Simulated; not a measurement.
# F6AgNi, PBE: a self-consistent calculation at fixed positions

Program: an electronic-structure code (development build), plane waves with its own PAW datasets. The cell is a known structure type with other elements put in, then strained and with its atoms displaced. It was generated, and needn't be a real material.

## Input

Lengths are in Å, energies in eV and positions fractional. Keys for the starting density, mixing and convergence are left out.

```yaml
crystal:
  lattice:
    - [5.108354, 0.078247, 0.01229]
    - [-2.486413, 4.317078, -0.010015]
    - [-0.033722, -2.908295, 4.895575]
  atoms:
    - { symbol: F, position: [0.194526, 0.874072, 0.766039] }
    - { symbol: F, position: [0.809075, 0.036804, 0.715577] }
    - { symbol: F, position: [0.643509, 0.537205, 0.778836] }
    - { symbol: F, position: [0.761816, 0.094587, 0.243801] }
    - { symbol: F, position: [0.157443, 0.895872, 0.247825] }
    - { symbol: F, position: [0.378993, 0.437039, 0.230489] }
    - { symbol: Ag, position: [0.024887, 0.037875, 0.016533] }
    - { symbol: Ni, position: [0.515267, 0.000509, 0.488848] }
kpoints:
  mp_grid: { grid: [4, 5, 4], shift: [0.5, 0.0, 0.5] }
magnetization:
  spin_polarized: false
scf:
  occupations: { method: fermi_dirac }
  lower_state_search: "off"
hamiltonian:
  pseudopotentials: { kind: paw }
  xc: pbe
basis:
  ecutwfc: 420
```

## Result

- Free energy: -18271.0071 eV per cell, -2283.8759 eV per atom (its zero depends on the PAW datasets)
- Energy extrapolated to zero smearing: -18270.9172 eV per cell
- Valence electrons: 79
- k-points at the start of the run: 40
- Spin: not polarised

Electrons near each atom are the smooth valence density's integral over a sphere (radii in Å: F 0.96, Ag 1.40, Ni 1.38). The spheres may overlap, only waves up to 11 Å⁻¹ are summed, and the values aren't ionic charges.

| Atom | Electrons |
|---|---|
| F 1 | 6.74 |
| F 2 | 6.69 |
| F 3 | 6.63 |
| F 4 | 6.71 |
| F 5 | 6.68 |
| F 6 | 6.77 |
| Ag 7 | 19.44 |
| Ni 8 | 17.42 |

Long-wave Fourier components of the smooth valence density, as its integral over the cell times exp(-iG·r), in electrons:

| h k l | d, Å | Re | Im |
|---|---|---|---|
| 0 0 1 | 4.893 | 1.50 | -2.91 |
| 1 0 0 | 4.276 | -0.44 | 0.73 |
| 0 1 -1 | 4.177 | 3.68 | -0.10 |
| 1 -1 0 | 4.162 | 5.03 | 0.67 |
| 1 0 -1 | 3.809 | 34.7 | -5.49 |
| 1 -1 1 | 3.748 | 34.0 | -1.97 |
| 0 1 0 | 3.742 | 36.5 | -1.10 |
| 1 0 1 | 2.840 | 16.5 | -3.59 |
| 0 1 -2 | 2.809 | 19.5 | -1.74 |
| 1 -1 -1 | 2.797 | 21.1 | -2.42 |
| 1 1 -1 | 2.558 | 14.1 | -5.97 |
| 2 -1 0 | 2.553 | 2.94 | -4.36 |
| 1 -2 1 | 2.491 | 14.1 | 4.34 |
| 1 0 -2 | 2.450 | -2.22 | 3.37 |

This state isn't known to be the ground state.
